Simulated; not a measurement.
# Sn2Ta6, PBEsol: a self-consistent calculation at fixed positions

Program: an electronic-structure code (development build), plane waves with its own PAW datasets. The cell matches entry 4123983 of the Crystallography Open Database, at 0.996 times its volume per atom.

## Input

Lengths are in Å, energies in eV and positions fractional. Keys for the starting density, mixing and convergence are left out.

```yaml
crystal:
  lattice:
    - [5.268021, 0.0, 0.0]
    - [0.0, 5.268021, 0.0]
    - [0.0, 0.0, 5.268021]
  atoms:
    - { symbol: Sn, position: [0.0, 0.0, 0.0] }
    - { symbol: Sn, position: [0.5, 0.5, 0.5] }
    - { symbol: Ta, position: [0.25, 0.0, 0.5] }
    - { symbol: Ta, position: [0.5, 0.75, 0.0] }
    - { symbol: Ta, position: [0.75, 0.0, 0.5] }
    - { symbol: Ta, position: [0.5, 0.25, 0.0] }
    - { symbol: Ta, position: [0.0, 0.5, 0.75] }
    - { symbol: Ta, position: [0.0, 0.5, 0.25] }
kpoints:
  mp_grid: { grid: [4, 4, 4], shift: [0.0, 0.0, 0.0] }
magnetization:
  spin_polarized: false
scf:
  occupations: { method: fermi_dirac }
  lower_state_search: "off"
hamiltonian:
  pseudopotentials: { kind: paw }
  xc: pbesol
basis:
  ecutwfc: 420
```

## Result

- Free energy: -70739.3747 eV per cell, -8842.4218 eV per atom (its zero depends on the PAW datasets)
- Energy extrapolated to zero smearing: -70739.2411 eV per cell
- Valence electrons: 106
- k-points at the start of the run: 10
- Spin: not polarised

Electrons near each atom are the smooth valence density's integral over a sphere (radii in Å: Sn 1.40, Ta 1.40). The spheres may overlap, only waves up to 11 Å⁻¹ are summed, and the values aren't ionic charges.

| Atom | Electrons |
|---|---|
| Sn 1 | 12.65 |
| Sn 2 | 12.65 |
| Ta 3 | 11.34 |
| Ta 4 | 11.34 |
| Ta 5 | 11.34 |
| Ta 6 | 11.34 |
| Ta 7 | 11.34 |
| Ta 8 | 11.34 |

Long-wave Fourier components of the smooth valence density, as its integral over the cell times exp(-iG·r), in electrons:

| h k l | d, Å | Re | Im |
|---|---|---|---|
| 0 1 1 | 3.725 | 2.78 | 0.00 |
| 0 1 -1 | 3.725 | 2.78 | 0.00 |
| 1 0 1 | 3.725 | 2.78 | 0.00 |
| 1 0 -1 | 3.725 | 2.78 | 0.00 |
| 1 1 0 | 3.725 | 2.78 | 0.00 |
| 1 -1 0 | 3.725 | 2.78 | 0.00 |
| 0 0 2 | 2.634 | 25.6 | 0.00 |
| 0 2 0 | 2.634 | 25.6 | 0.00 |
| 2 0 0 | 2.634 | 25.6 | 0.00 |
| 0 1 2 | 2.356 | 18.4 | 0.00 |
| 0 1 -2 | 2.356 | 18.4 | 0.00 |
| 0 2 1 | 2.356 | -18.4 | 0.00 |
| 0 2 -1 | 2.356 | -18.4 | 0.00 |
| 1 0 2 | 2.356 | -18.4 | 0.00 |

This state isn't known to be the ground state.
